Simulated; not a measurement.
# Ti6Si12O8Li2Fe2P2, a composed functional: a self-consistent calculation at fixed positions

Program: an electronic-structure code (development build), plane waves with its own PAW datasets. The cell is a stack of two films. It was generated, and needn't be a real material.

## Input

Lengths are in Å, energies in eV and positions fractional. Keys for the starting density, mixing and convergence are left out.

```yaml
crystal:
  lattice:
    - [4.838919, -0.00788, -0.059725]
    - [-2.113441, -4.38051, -0.029016]
    - [-0.237726, 0.245011, 19.408817]
  atoms:
    - { symbol: Ti, position: [0.974275, 0.108393, 0.049617] }
    - { symbol: Ti, position: [0.475083, 0.587599, 0.25861] }
    - { symbol: Ti, position: [0.996443, 0.11912, 0.459122] }
    - { symbol: Ti, position: [0.999667, 0.636653, 0.150799] }
    - { symbol: Ti, position: [0.506548, 0.150892, 0.352517] }
    - { symbol: Ti, position: [0.971478, 0.557876, 0.5553] }
    - { symbol: Si, position: [0.668525, 0.478156, 0.052534] }
    - { symbol: Si, position: [0.179518, 0.995956, 0.256084] }
    - { symbol: Si, position: [0.632813, 0.482838, 0.462841] }
    - { symbol: Si, position: [0.352196, 0.743669, 0.056554] }
    - { symbol: Si, position: [0.79063, 0.265664, 0.254509] }
    - { symbol: Si, position: [0.276226, 0.782635, 0.458964] }
    - { symbol: Si, position: [0.304661, 0.257162, 0.157751] }
    - { symbol: Si, position: [0.81297, 0.769955, 0.357826] }
    - { symbol: Si, position: [0.316683, 0.31476, 0.561135] }
    - { symbol: Si, position: [0.62215, 0.959924, 0.154478] }
    - { symbol: Si, position: [0.138618, 0.452289, 0.342747] }
    - { symbol: Si, position: [0.685267, 0.002109, 0.557365] }
    - { symbol: O, position: [0.266618, 0.96898, 0.779729] }
    - { symbol: O, position: [0.745879, 0.574969, 0.952642] }
    - { symbol: O, position: [0.185408, 0.068824, 0.939429] }
    - { symbol: O, position: [0.841943, 0.553193, 0.778382] }
    - { symbol: Li, position: [0.823992, 0.921125, 0.772795] }
    - { symbol: Li, position: [0.190526, 0.614519, 0.95323] }
    - { symbol: Fe, position: [0.505019, 0.293044, 0.85968] }
    - { symbol: Fe, position: [0.523218, 0.270542, 0.702396] }
    - { symbol: P, position: [0.132677, 0.615028, 0.789603] }
    - { symbol: P, position: [0.882077, 0.002464, 0.945989] }
    - { symbol: O, position: [0.227236, 0.53467, 0.846155] }
    - { symbol: O, position: [0.751235, 0.046068, 0.654808] }
    - { symbol: O, position: [0.794488, 0.037884, 0.869456] }
    - { symbol: O, position: [0.281985, 0.497019, 0.697149] }
kpoints:
  mp_grid: { grid: [4, 4, 1], shift: [0.5, 0.0, 0.0] }
magnetization:
  spin_polarized: false
scf:
  occupations: { method: cold, width: 0.0236 }
  lower_state_search: "off"
hamiltonian:
  pseudopotentials: { kind: paw }
  xc: { exchange: r2scan, correlation: pbe }
basis:
  ecutwfc: 500
```

## Result

- Free energy: -38134.1334 eV per cell, -1191.6917 eV per atom (its zero depends on the PAW datasets)
- Energy extrapolated to zero smearing: -38134.1339 eV per cell
- Valence electrons: 216
- k-points at the start of the run: 8
- Spin: not polarised

Electrons near each atom are the smooth valence density's integral over a sphere (radii in Å: Ti 1.40, Si 1.40, O 0.95, Li 1.40, Fe 1.40, P 1.39). The spheres may overlap, only waves up to 11 Å⁻¹ are summed, and the values aren't ionic charges.

| Atom | Electrons |
|---|---|
| Ti 1 | 11.38 |
| Ti 2 | 11.47 |
| Ti 3 | 11.28 |
| Ti 4 | 11.21 |
| Ti 5 | 11.33 |
| Ti 6 | 11.18 |
| Si 7 | 3.59 |
| Si 8 | 3.84 |
| Si 9 | 3.74 |
| Si 10 | 3.71 |
| Si 11 | 3.92 |
| Si 12 | 3.57 |
| Si 13 | 3.77 |
| Si 14 | 3.66 |
| Si 15 | 3.49 |
| Si 16 | 3.77 |
| Si 17 | 3.79 |
| Si 18 | 3.66 |
| O 19 | 5.94 |
| O 20 | 5.72 |
| O 21 | 6.13 |
| O 22 | 6.25 |
| Li 23 | 3.39 |
| Li 24 | 3.20 |
| Fe 25 | 15.24 |
| Fe 26 | 15.50 |
| P 27 | 11.00 |
| P 28 | 8.60 |
| O 29 | 6.22 |
| O 30 | 5.59 |
| O 31 | 5.90 |
| O 32 | 5.55 |

Long-wave Fourier components of the smooth valence density, as its integral over the cell times exp(-iG·r), in electrons:

| h k l | d, Å | Re | Im |
|---|---|---|---|
| 0 0 1 | 19.400 | 9.86 | 17.3 |
| 0 0 2 | 9.700 | -12.8 | 15.1 |
| 0 0 3 | 6.467 | -9.76 | -3.20 |
| 0 0 4 | 4.850 | 0.96 | -0.46 |
| 0 1 0 | 4.383 | -7.85 | -25.7 |
| 1 0 0 | 4.360 | -1.47 | 3.45 |
| 0 1 -1 | 4.298 | -16.4 | 8.49 |
| 1 0 -1 | 4.284 | 5.36 | 7.70 |
| 0 1 1 | 4.252 | 18.6 | 1.46 |
| 1 0 1 | 4.224 | 2.53 | -10.7 |
| 1 -1 0 | 4.106 | 4.26 | -18.2 |
| 0 1 -2 | 4.032 | 2.68 | -7.11 |
| 1 0 -2 | 4.027 | 33.0 | 23.7 |
| 1 -1 -1 | 4.024 | -3.30 | -1.02 |

This state isn't known to be the ground state.
